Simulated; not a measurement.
# I6Cs2Pt, r2SCAN with spin-orbit coupling: a self-consistent calculation at fixed positions

Program: an electronic-structure code (development build), plane waves with its own PAW datasets. The cell is strained, with displaced atoms. It was generated, and needn't be a real material.

## Input

Lengths are in Å, energies in eV and positions fractional. Keys for the starting density, mixing and convergence are left out.

```yaml
crystal:
  lattice:
    - [0.045229, 5.502343, 5.727739]
    - [5.464284, -0.061005, 5.833972]
    - [5.369466, 5.513759, 0.033813]
  atoms:
    - { symbol: I, position: [0.27877, 0.198363, 0.798507] }
    - { symbol: I, position: [0.779919, 0.789187, 0.20477] }
    - { symbol: I, position: [0.753019, 0.254206, 0.262868] }
    - { symbol: I, position: [0.244924, 0.758277, 0.730493] }
    - { symbol: I, position: [0.178893, 0.75911, 0.24818] }
    - { symbol: I, position: [0.731803, 0.228924, 0.805266] }
    - { symbol: Cs, position: [0.282729, 0.235041, 0.272168] }
    - { symbol: Cs, position: [0.719679, 0.787803, 0.761068] }
    - { symbol: Pt, position: [0.029269, 0.012473, 0.961962] }
kpoints:
  mp_grid: { grid: [3, 3, 3], shift: [0.5, 0.5, 0.0] }
magnetization:
  noncollinear: true
  spin_orbit: true
scf:
  occupations: { method: fermi_dirac }
hamiltonian:
  pseudopotentials: { kind: paw_fr }
  xc: r2scan
basis:
  ecutwfc: 500
```

## Result

- Free energy: -68960.8822 eV per cell, -7662.3202 eV per atom (its zero depends on the PAW datasets)
- Energy extrapolated to zero smearing: -68960.8582 eV per cell
- Valence electrons: 138
- k-points at the start of the run: 14
- Spin: spinor wavefunctions, with every site's spin moment under 0.01 μB

Electrons near each atom are the smooth valence density's integral over a sphere (radii in Å: I 1.40, Cs 1.40, Pt 1.40). The spheres may overlap, only waves up to 11 Å⁻¹ are summed, and the values aren't ionic charges.

| Atom | Electrons |
|---|---|
| I 1 | 15.19 |
| I 2 | 15.12 |
| I 3 | 15.07 |
| I 4 | 15.12 |
| I 5 | 15.21 |
| I 6 | 15.18 |
| Cs 7 | 6.69 |
| Cs 8 | 6.71 |
| Pt 9 | 17.14 |

Long-wave Fourier components of the smooth valence density, as the integral over the cell of the density times exp(-iG·r), in electrons:

| h k l | d, Å | Re | Im |
|---|---|---|---|
| 0 1 0 | 6.519 | 29.8 | -1.02 |
| 1 1 1 | 6.426 | 20.5 | 0.61 |
| 0 0 1 | 6.372 | 25.8 | 2.72 |
| 1 0 0 | 6.359 | 18.5 | -1.47 |
| 1 1 0 | 5.762 | 31.1 | 9.09 |
| 1 0 1 | 5.538 | 31.6 | -5.36 |
| 0 1 1 | 5.393 | 30.9 | 2.24 |
| 0 1 -1 | 4.018 | 2.06 | -11.3 |
| 1 2 1 | 3.988 | -2.29 | 4.87 |
| 2 1 1 | 3.968 | 2.06 | -5.74 |
| 1 0 -1 | 3.889 | -4.74 | 10.4 |
| 1 -1 0 | 3.881 | -3.22 | -12.8 |
| 1 1 2 | 3.847 | -1.93 | -3.35 |
| 1 2 0 | 3.480 | -1.35 | -2.39 |

This state isn't known to be the ground state.
